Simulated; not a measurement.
# Cu6Tm2B4, r2SCAN: a self-consistent calculation at fixed positions

Program: an electronic-structure code (development build), plane waves with its own PAW datasets. The cell is a known structure type with other elements put in, at an estimated volume. It was generated, and needn't be a real material.

## Input

Lengths are in Å, energies in eV and positions fractional. Keys for the starting density, mixing and convergence are left out.

```yaml
crystal:
  lattice:
    - [2.70468463, 4.68464589, 2.98352281]
    - [-2.70468463, 4.68464589, 0.0]
    - [2.70468463, 4.68464589, -2.98352281]
  atoms:
    - { symbol: Cu, position: [0.0, 0.5, 0.5] }
    - { symbol: Cu, position: [0.5, 0.5, 0.0] }
    - { symbol: Cu, position: [0.0, 0.0, 0.5] }
    - { symbol: Cu, position: [0.5, 0.0, 0.0] }
    - { symbol: Cu, position: [0.25, 0.5, 0.75] }
    - { symbol: Cu, position: [0.75, 0.5, 0.25] }
    - { symbol: Tm, position: [0.0, 0.0, 0.0] }
    - { symbol: Tm, position: [0.5, 0.0, 0.5] }
    - { symbol: B, position: [0.16665, 0.3334, 0.16665] }
    - { symbol: B, position: [0.66665, 0.3334, 0.66665] }
    - { symbol: B, position: [0.3333, 0.6667, 0.3333] }
    - { symbol: B, position: [0.8333, 0.6667, 0.8333] }
kpoints:
  mp_grid: { grid: [4, 4, 4], shift: [0.5, 0.0, 0.5] }
magnetization:
  spin_polarized: true
scf:
  occupations: { method: fermi_dirac, width: 0.148 }
hamiltonian:
  pseudopotentials: { kind: paw }
  xc: r2scan
basis:
  ecutwfc: 500
```

## Result

- Free energy: -66258.4493 eV per cell, -5521.5374 eV per atom (its zero depends on the PAW datasets)
- Energy extrapolated to zero smearing: -66258.1850 eV per cell
- Valence electrons: 172
- k-points at the start of the run: 22
- Spin: collinear
- Total spin moment of the cell: about 3.3 μB

Electrons near each atom are the smooth valence density's integral over a sphere (radii in Å: Cu 1.40, Tm 1.40, B 1.15). The spheres may overlap, only waves up to 11 Å⁻¹ are summed, and the values aren't ionic charges. The spin moments are the program's own, from other spheres that don't overlap.

| Atom | Electrons | Spin moment, μB |
|---|---|---|
| Cu 1 | 18.97 | 0.00 |
| Cu 2 | 18.97 | 0.00 |
| Cu 3 | 18.97 | 0.00 |
| Cu 4 | 18.97 | 0.00 |
| Cu 5 | 18.96 | 0.00 |
| Cu 6 | 18.96 | 0.00 |
| Tm 7 | 20.85 | 1.63 |
| Tm 8 | 20.85 | 1.63 |
| B 9 | 2.65 | 0.00 |
| B 10 | 2.65 | 0.00 |
| B 11 | 2.65 | 0.00 |
| B 12 | 2.65 | 0.00 |

Long-wave Fourier components of the smooth valence density, as its integral over the cell times exp(-iG·r), in electrons:

| h k l | d, Å | Re | Im |
|---|---|---|---|
| 0 1 0 | 4.685 | 0.17 | 0.00 |
| 1 0 1 | 4.685 | 0.17 | 0.00 |
| 1 1 1 | 4.685 | 0.18 | 0.00 |
| 1 0 -1 | 2.983 | -50.5 | 0.00 |
| 1 -1 1 | 2.705 | 6.00 | 0.00 |
| 1 2 1 | 2.705 | 5.98 | 0.00 |
| 2 1 2 | 2.705 | 6.00 | 0.00 |
| 0 0 2 | 2.517 | 52.7 | 0.00 |
| 1 1 -1 | 2.517 | 52.7 | 0.00 |
| 1 -1 -1 | 2.517 | 52.7 | 0.00 |
| 2 0 0 | 2.517 | 52.7 | 0.00 |
| 0 1 2 | 2.517 | 52.7 | 0.00 |
| 2 1 0 | 2.517 | 52.7 | 0.00 |
| 0 2 0 | 2.342 | 101 | 0.00 |

This state isn't known to be the ground state. An open f shell has many self-consistent states, and a run often ends in a higher one.
